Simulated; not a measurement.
# K3GaF6, a composed functional: a self-consistent calculation at fixed positions

Program: an electronic-structure code (development build), plane waves with its own PAW datasets. The cell matches entry 2108655 of the Crystallography Open Database, at 0.989 times its volume per atom.

## Input

Lengths are in Å, energies in eV and positions fractional. Keys for the starting density, mixing and convergence are left out.

```yaml
crystal:
  lattice:
    - [0.0, 4.315757, 4.315757]
    - [4.315757, 0.0, 4.315757]
    - [4.315757, 4.315757, 0.0]
  atoms:
    - { symbol: K, position: [0.25, 0.25, 0.25] }
    - { symbol: K, position: [0.75, 0.75, 0.75] }
    - { symbol: K, position: [0.0, 0.0, 0.0] }
    - { symbol: Ga, position: [0.5, 0.5, 0.5] }
    - { symbol: F, position: [0.7098, 0.2902, 0.2902] }
    - { symbol: F, position: [0.2902, 0.7098, 0.2902] }
    - { symbol: F, position: [0.2902, 0.7098, 0.7098] }
    - { symbol: F, position: [0.7098, 0.2902, 0.7098] }
    - { symbol: F, position: [0.2902, 0.2902, 0.7098] }
    - { symbol: F, position: [0.7098, 0.7098, 0.2902] }
kpoints:
  mp_grid: { grid: [4, 4, 4], shift: [0.0, 0.0, 0.0] }
magnetization:
  spin_polarized: false
scf:
  occupations: { method: cold, width: 0.0122 }
  lower_state_search: "off"
hamiltonian:
  pseudopotentials: { kind: paw }
  xc: { exchange: { rpbe: 0.82, b88: 0.18 }, correlation: lda }
basis:
  ecutwfc: 420
```

## Result

- Free energy: -13440.1488 eV per cell, -1344.0149 eV per atom (its zero depends on the PAW datasets)
- Energy extrapolated to zero smearing: -13440.1488 eV per cell
- Valence electrons: 82
- k-points at the start of the run: 8
- Spin: not polarised

Electrons near each atom are the smooth valence density's integral over a sphere (radii in Å: K 1.40, Ga 1.40, F 0.96). The spheres may overlap, only waves up to 11 Å⁻¹ are summed, and the values aren't ionic charges.

| Atom | Electrons |
|---|---|
| K 1 | 7.81 |
| K 2 | 7.81 |
| K 3 | 7.93 |
| Ga 4 | 14.48 |
| F 5 | 6.80 |
| F 6 | 6.80 |
| F 7 | 6.80 |
| F 8 | 6.80 |
| F 9 | 6.80 |
| F 10 | 6.80 |

Long-wave Fourier components of the smooth valence density, as its integral over the cell times exp(-iG·r), in electrons:

| h k l | d, Å | Re | Im |
|---|---|---|---|
| 0 0 1 | 4.983 | -13.7 | 0.00 |
| 0 1 0 | 4.983 | -13.7 | 0.00 |
| 1 0 0 | 4.983 | -13.7 | 0.00 |
| 1 1 1 | 4.983 | -13.7 | 0.00 |
| 0 1 1 | 4.316 | 18.3 | 0.00 |
| 1 0 1 | 4.316 | 18.3 | 0.00 |
| 1 1 0 | 4.316 | 18.3 | 0.00 |
| 0 1 -1 | 3.052 | 16.0 | 0.00 |
| 1 0 -1 | 3.052 | 16.0 | 0.00 |
| 1 1 2 | 3.052 | 16.0 | 0.00 |
| 1 2 1 | 3.052 | 16.0 | 0.00 |
| 1 -1 0 | 3.052 | 16.0 | 0.00 |
| 2 1 1 | 3.052 | 16.0 | 0.00 |
| 0 1 2 | 2.603 | -1.97 | 0.00 |

This state isn't known to be the ground state.
